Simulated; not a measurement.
# Ga2Hf4, r2SCANh: a self-consistent calculation at fixed positions

Program: an electronic-structure code (development build), plane waves with its own PAW datasets. The cell is strained, with displaced atoms. It was generated, and needn't be a real material.

## Input

Lengths are in Å, energies in eV and positions fractional. Keys for the starting density, mixing and convergence are left out.

```yaml
crystal:
  lattice:
    - [-0.079812, 0.10439, 5.369081]
    - [3.346691, -3.230126, 2.568153]
    - [3.398901, 3.202524, -2.669011]
  atoms:
    - { symbol: Ga, position: [0.196104, 0.010101, 0.977389] }
    - { symbol: Ga, position: [0.774959, 0.96248, 0.988569] }
    - { symbol: Hf, position: [0.668626, 0.492892, 0.846382] }
    - { symbol: Hf, position: [0.154859, 0.210925, 0.505876] }
    - { symbol: Hf, position: [0.356217, 0.512932, 0.190988] }
    - { symbol: Hf, position: [0.833407, 0.772695, 0.50854] }
kpoints:
  mp_grid: { grid: [3, 2, 2], shift: [0, 0, 0] }
magnetization:
  spin_polarized: false
scf:
  occupations: { method: fermi_dirac }
hamiltonian:
  pseudopotentials: { kind: paw }
  xc: r2scanh
basis:
  ecutwfc: 500
```

## Result

The hybrid ran on the mesh above. Its free energy and density were then corrected to a 4×4×4 mesh, by adding the change that an r2SCAN run showed between the two meshes.

- Free energy: -70506.5615 eV per cell, -11751.0936 eV per atom (its zero depends on the PAW datasets)
- Valence electrons: 130
- k-points at the start of the run: 8
- Spin: not polarised

Electrons near each atom are the smooth valence density's integral over a sphere (radii in Å: Ga 1.40, Hf 1.40). The spheres may overlap, only waves up to 11 Å⁻¹ are summed, and the values aren't ionic charges.

| Atom | Electrons |
|---|---|
| Ga 1 | 12.51 |
| Ga 2 | 12.52 |
| Hf 3 | 23.96 |
| Hf 4 | 23.90 |
| Hf 5 | 23.91 |
| Hf 6 | 23.98 |

Long-wave Fourier components of the smooth valence density, as its integral over the cell times exp(-iG·r), in electrons:

| h k l | d, Å | Re | Im |
|---|---|---|---|
| 0 1 0 | 4.710 | -13.2 | 3.13 |
| 0 0 1 | 4.675 | -1.16 | 1.98 |
| 1 0 -1 | 4.260 | 2.47 | -1.10 |
| 1 0 0 | 4.228 | 4.29 | 3.14 |
| 1 1 0 | 4.139 | -2.99 | -4.76 |
| 1 1 -1 | 4.068 | 14.1 | 3.75 |
| 0 1 1 | 3.372 | -3.79 | 5.75 |
| 0 1 -1 | 3.267 | -7.04 | -2.98 |
| 2 1 -1 | 2.682 | 45.7 | 0.80 |
| 1 -1 -1 | 2.673 | -40.6 | -2.51 |
| 1 -1 0 | 2.638 | 51.8 | -1.35 |
| 1 0 -2 | 2.619 | 49.9 | 6.58 |
| 1 1 1 | 2.601 | 54.7 | -4.94 |
| 1 0 1 | 2.597 | -42.6 | 7.05 |

This state isn't known to be the ground state.
